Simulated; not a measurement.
# Sn3Pr, PBE: a self-consistent calculation at fixed positions

Program: an electronic-structure code (development build), plane waves with its own PAW datasets. The cell is a known structure type with other elements put in, then strained and with its atoms displaced. It was generated, and needn't be a real material.

## Input

Lengths are in Å, energies in eV and positions fractional. Keys for the starting density, mixing and convergence are left out.

```yaml
crystal:
  lattice:
    - [4.705408, -0.000861, 0.005876]
    - [-0.000861, 4.669881, 0.004944]
    - [0.005876, 0.004944, 4.701983]
  atoms:
    - { symbol: Sn, position: [0.940891, 0.544538, 0.564669] }
    - { symbol: Sn, position: [0.448228, 0.965101, 0.360943] }
    - { symbol: Sn, position: [0.468003, 0.569046, 0.960386] }
    - { symbol: Pr, position: [0.980048, 0.026405, 0.057156] }
kpoints:
  mp_grid: { grid: [4, 4, 4], shift: [0.5, 0.0, 0.5] }
magnetization:
  spin_polarized: false
scf:
  occupations: { method: fermi_dirac }
  lower_state_search: "off"
hamiltonian:
  pseudopotentials: { kind: paw }
  xc: pbe
basis:
  ecutwfc: 420
```

## Result

- Free energy: -25006.8555 eV per cell, -6251.7139 eV per atom (its zero depends on the PAW datasets)
- Energy extrapolated to zero smearing: -25006.6666 eV per cell
- Valence electrons: 55
- k-points at the start of the run: 32
- Spin: not polarised

Electrons near each atom are the smooth valence density's integral over a sphere (radii in Å: Sn 1.40, Pr 1.40). The spheres may overlap, only waves up to 11 Å⁻¹ are summed, and the values aren't ionic charges.

| Atom | Electrons |
|---|---|
| Sn 1 | 12.27 |
| Sn 2 | 12.50 |
| Sn 3 | 12.38 |
| Pr 4 | 10.64 |

Long-wave Fourier components of the smooth valence density, as its integral over the cell times exp(-iG·r), in electrons:

| h k l | d, Å | Re | Im |
|---|---|---|---|
| 1 0 0 | 4.705 | -2.00 | -0.61 |
| 0 0 1 | 4.702 | 1.87 | -4.57 |
| 0 1 0 | 4.670 | -0.92 | 8.47 |
| 1 0 1 | 3.330 | -7.49 | 3.15 |
| 1 0 -1 | 3.322 | -2.00 | -7.41 |
| 0 1 1 | 3.317 | -0.45 | -15.0 |
| 1 -1 0 | 3.315 | -2.61 | 0.70 |
| 1 1 0 | 3.314 | -1.41 | -7.65 |
| 0 1 -1 | 3.310 | 1.08 | 13.4 |
| 1 1 1 | 2.713 | 19.9 | 3.28 |
| 1 -1 1 | 2.710 | 20.7 | 13.3 |
| 1 -1 -1 | 2.709 | 19.6 | 6.95 |
| 1 1 -1 | 2.705 | 24.6 | -0.78 |
| 2 0 0 | 2.353 | 19.0 | 11.5 |

This state isn't known to be the ground state.
